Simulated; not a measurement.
# Mn4S8, PBE: a self-consistent calculation at fixed positions

Program: an electronic-structure code (development build), plane waves with its own PAW datasets. The cell is strained, with displaced atoms. It was generated, and needn't be a real material.

## Input

Lengths are in Å, energies in eV and positions fractional. Keys for the starting density, mixing and convergence are left out.

```yaml
crystal:
  lattice:
    - [6.064126, 0.027015, 0.004374]
    - [0.027015, 6.146739, 0.043069]
    - [0.004374, 0.043069, 6.1506]
  atoms:
    - { symbol: Mn, position: [0.006978, 0.012758, 0.033984] }
    - { symbol: Mn, position: [0.493753, 0.959115, 0.482462] }
    - { symbol: Mn, position: [0.491129, 0.48327, 0.991319] }
    - { symbol: Mn, position: [0.006596, 0.489079, 0.476802] }
    - { symbol: S, position: [0.370163, 0.446551, 0.442027] }
    - { symbol: S, position: [0.086953, 0.598997, 0.907561] }
    - { symbol: S, position: [0.927642, 0.090748, 0.591191] }
    - { symbol: S, position: [0.609129, 0.891285, 0.114473] }
    - { symbol: S, position: [0.624797, 0.615659, 0.642705] }
    - { symbol: S, position: [0.883295, 0.40017, 0.102696] }
    - { symbol: S, position: [0.117948, 0.872994, 0.460441] }
    - { symbol: S, position: [0.444077, 0.112339, 0.940515] }
kpoints:
  mp_grid: { grid: [3, 3, 3], shift: [0.0, 0.0, 0.5] }
magnetization:
  spin_polarized: false
scf:
  occupations: { method: fermi_dirac }
  lower_state_search: "off"
hamiltonian:
  pseudopotentials: { kind: paw }
  xc: pbe
basis:
  ecutwfc: 420
```

## Result

- Free energy: -22808.2676 eV per cell, -1900.6890 eV per atom (its zero depends on the PAW datasets)
- Energy extrapolated to zero smearing: -22807.8883 eV per cell
- Valence electrons: 108
- k-points at the start of the run: 14
- Spin: not polarised

Electrons near each atom are the smooth valence density's integral over a sphere (radii in Å: Mn 1.40, S 1.32). The spheres may overlap, only waves up to 11 Å⁻¹ are summed, and the values aren't ionic charges.

| Atom | Electrons |
|---|---|
| Mn 1 | 13.97 |
| Mn 2 | 14.20 |
| Mn 3 | 14.27 |
| Mn 4 | 14.38 |
| S 5 | 5.28 |
| S 6 | 5.30 |
| S 7 | 5.49 |
| S 8 | 5.51 |
| S 9 | 5.28 |
| S 10 | 5.38 |
| S 11 | 5.60 |
| S 12 | 5.50 |

Long-wave Fourier components of the smooth valence density, as its integral over the cell times exp(-iG·r), in electrons:

| h k l | d, Å | Re | Im |
|---|---|---|---|
| 0 0 1 | 6.150 | -0.34 | -3.74 |
| 0 1 0 | 6.146 | -1.60 | 2.37 |
| 1 0 0 | 6.064 | 0.61 | -1.60 |
| 0 1 1 | 4.378 | -0.81 | -9.81 |
| 1 1 0 | 4.336 | -0.04 | -2.84 |
| 1 0 1 | 4.321 | -2.49 | -0.08 |
| 0 1 -1 | 4.317 | 0.47 | -2.97 |
| 1 0 -1 | 4.315 | -2.18 | 5.89 |
| 1 -1 0 | 4.298 | -0.61 | 4.65 |
| 1 1 1 | 3.562 | 29.3 | 6.92 |
| 1 -1 -1 | 3.538 | 29.1 | -8.63 |
| 1 1 -1 | 3.526 | 31.1 | 2.03 |
| 1 -1 1 | 3.508 | 33.1 | -1.61 |
| 0 0 2 | 3.075 | 49.2 | -0.65 |

This state isn't known to be the ground state.
